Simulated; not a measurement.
# C2Cd2Cs2Se6, a composed functional: a self-consistent calculation at fixed positions

Program: an electronic-structure code (development build), plane waves with its own PAW datasets. The cell is a known structure type with other elements put in, then strained and with its atoms displaced. It was generated, and needn't be a real material.

## Input

Lengths are in Å, energies in eV and positions fractional. Keys for the starting density, mixing and convergence are left out.

```yaml
crystal:
  lattice:
    - [4.142032, -0.034153, 0.079711]
    - [2.132335, -7.398277, 0.064867]
    - [-0.207503, 0.036265, -10.815539]
  atoms:
    - { symbol: C, position: [0.950413, 0.004516, 0.975097] }
    - { symbol: C, position: [0.991261, 0.96905, 0.51031] }
    - { symbol: Cd, position: [0.435639, 0.089472, 0.760586] }
    - { symbol: Cd, position: [0.51345, 0.943678, 0.234601] }
    - { symbol: Cs, position: [0.708721, 0.517726, 0.730796] }
    - { symbol: Cs, position: [0.198978, 0.524528, 0.26717] }
    - { symbol: Se, position: [0.113746, 0.871519, 0.725348] }
    - { symbol: Se, position: [0.956696, 0.12472, 0.263181] }
    - { symbol: Se, position: [0.395094, 0.235638, 0.94888] }
    - { symbol: Se, position: [0.519043, 0.806458, 0.436306] }
    - { symbol: Se, position: [0.65566, 0.725222, 0.05773] }
    - { symbol: Se, position: [0.40887, 0.213945, 0.571312] }
kpoints:
  mp_grid: { grid: [5, 3, 2], shift: [0.0, 0.0, 0.5] }
magnetization:
  spin_polarized: false
scf:
  occupations: { method: fermi_dirac, width: 0.066 }
  lower_state_search: "off"
hamiltonian:
  pseudopotentials: { kind: paw }
  xc:
    exchange: { pbe: { weight: 1.0, kappa: 1.042, mu: 0.1279 } }
    correlation: { pbe: { weight: 1.0, beta: 0.0606 } }
total_charge: -2
basis:
  ecutwfc: 420
```

## Result

- Free energy: -60542.3619 eV per cell, -5045.1968 eV per atom (its zero depends on the PAW datasets)
- Energy extrapolated to zero smearing: -60542.3580 eV per cell
- Valence electrons: 164
- k-points at the start of the run: 15
- Spin: not polarised

Electrons near each atom are the smooth valence density's integral over a sphere (radii in Å: C 1.06, Cd 1.40, Cs 1.40, Se 1.40). The spheres may overlap, only waves up to 11 Å⁻¹ are summed, and the values aren't ionic charges.

| Atom | Electrons |
|---|---|
| C 1 | 2.93 |
| C 2 | 3.05 |
| Cd 3 | 19.28 |
| Cd 4 | 19.12 |
| Cs 5 | 6.77 |
| Cs 6 | 6.76 |
| Se 7 | 15.07 |
| Se 8 | 15.14 |
| Se 9 | 15.06 |
| Se 10 | 15.05 |
| Se 11 | 14.98 |
| Se 12 | 15.17 |

Long-wave Fourier components of the smooth valence density, as its integral over the cell times exp(-iG·r), in electrons:

| h k l | d, Å | Re | Im |
|---|---|---|---|
| 0 0 1 | 10.809 | -1.47 | 0.78 |
| 0 1 0 | 7.380 | 54.2 | -1.37 |
| 0 1 -1 | 6.113 | -23.1 | -1.09 |
| 0 1 1 | 6.077 | 9.80 | -2.25 |
| 0 0 2 | 5.405 | -26.6 | -4.51 |
| 0 1 -2 | 4.374 | -30.7 | 0.81 |
| 0 1 2 | 4.348 | -22.2 | 3.56 |
| 1 1 0 | 4.003 | -34.4 | -7.16 |
| 1 0 0 | 3.969 | -42.8 | -11.2 |
| 1 1 -1 | 3.802 | 10.7 | 1.42 |
| 1 0 -1 | 3.769 | -19.8 | 12.2 |
| 1 1 1 | 3.707 | -27.7 | 4.97 |
| 0 2 0 | 3.690 | -13.6 | -8.59 |
| 1 0 1 | 3.684 | 19.8 | 4.46 |

This state isn't known to be the ground state.
